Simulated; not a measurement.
# Ge4Rh4Tm4, a composed functional: a self-consistent calculation at fixed positions

Program: an electronic-structure code (development build), plane waves with its own PAW datasets. The cell is a known structure type with other elements put in, at an estimated volume. It was generated, and needn't be a real material.

## Input

Lengths are in Å, energies in eV and positions fractional. Keys for the starting density, mixing and convergence are left out.

```yaml
crystal:
  lattice:
    - [6.762956, 0.0, 0.0]
    - [0.0, 4.198895, 0.0]
    - [0.0, 0.0, 7.318124]
  atoms:
    - { symbol: Ge, position: [0.8368, 0.25, 0.5688] }
    - { symbol: Ge, position: [0.6632, 0.75, 0.0688] }
    - { symbol: Ge, position: [0.3368, 0.25, 0.9312] }
    - { symbol: Ge, position: [0.1632, 0.75, 0.4312] }
    - { symbol: Rh, position: [0.219, 0.25, 0.6166] }
    - { symbol: Rh, position: [0.281, 0.75, 0.1166] }
    - { symbol: Rh, position: [0.719, 0.25, 0.8834] }
    - { symbol: Rh, position: [0.781, 0.75, 0.3834] }
    - { symbol: Tm, position: [0.0, 0.25, 0.1913] }
    - { symbol: Tm, position: [0.5, 0.75, 0.6913] }
    - { symbol: Tm, position: [0.5, 0.25, 0.3087] }
    - { symbol: Tm, position: [0.0, 0.75, 0.8087] }
kpoints:
  mp_grid: { grid: [3, 4, 3], shift: [0.0, 0.5, 0.5] }
magnetization:
  spin_polarized: false
scf:
  occupations: { method: fermi_dirac }
  lower_state_search: "off"
hamiltonian:
  pseudopotentials: { kind: paw }
  xc: { exchange: slater, correlation: none }
basis:
  ecutwfc: 420
```

## Result

- Free energy: -91174.2061 eV per cell, -7597.8505 eV per atom (its zero depends on the PAW datasets)
- Energy extrapolated to zero smearing: -91173.4361 eV per cell
- Valence electrons: 216
- k-points at the start of the run: 8
- Spin: not polarised

Electrons near each atom are the smooth valence density's integral over a sphere (radii in Å: Ge 1.40, Rh 1.40, Tm 1.40). The spheres may overlap, only waves up to 11 Å⁻¹ are summed, and the values aren't ionic charges.

| Atom | Electrons |
|---|---|
| Ge 1 | 13.30 |
| Ge 2 | 13.30 |
| Ge 3 | 13.30 |
| Ge 4 | 13.30 |
| Rh 5 | 16.52 |
| Rh 6 | 16.52 |
| Rh 7 | 16.52 |
| Rh 8 | 16.52 |
| Tm 9 | 21.04 |
| Tm 10 | 21.04 |
| Tm 11 | 21.04 |
| Tm 12 | 21.04 |

Long-wave Fourier components of the smooth valence density, as its integral over the cell times exp(-iG·r), in electrons:

| h k l | d, Å | Re | Im |
|---|---|---|---|
| 1 0 1 | 4.967 | -2.57 | 0.00 |
| 1 0 -1 | 4.967 | -2.57 | 0.00 |
| 0 0 2 | 3.659 | -18.8 | 0.00 |
| 0 1 1 | 3.642 | -14.1 | 0.00 |
| 0 1 -1 | 3.642 | 14.1 | 0.00 |
| 2 0 0 | 3.381 | 4.51 | 0.00 |
| 1 0 2 | 3.218 | -18.1 | 0.00 |
| 1 0 -2 | 3.218 | 18.1 | 0.00 |
| 1 1 1 | 3.207 | 1.76 | 0.00 |
| 1 1 -1 | 3.207 | 1.76 | 0.00 |
| 1 -1 1 | 3.207 | -1.76 | 0.00 |
| 1 -1 -1 | 3.207 | -1.76 | 0.00 |
| 2 0 1 | 3.070 | -3.52 | 0.00 |
| 2 0 -1 | 3.070 | 3.52 | 0.00 |

This state isn't known to be the ground state.
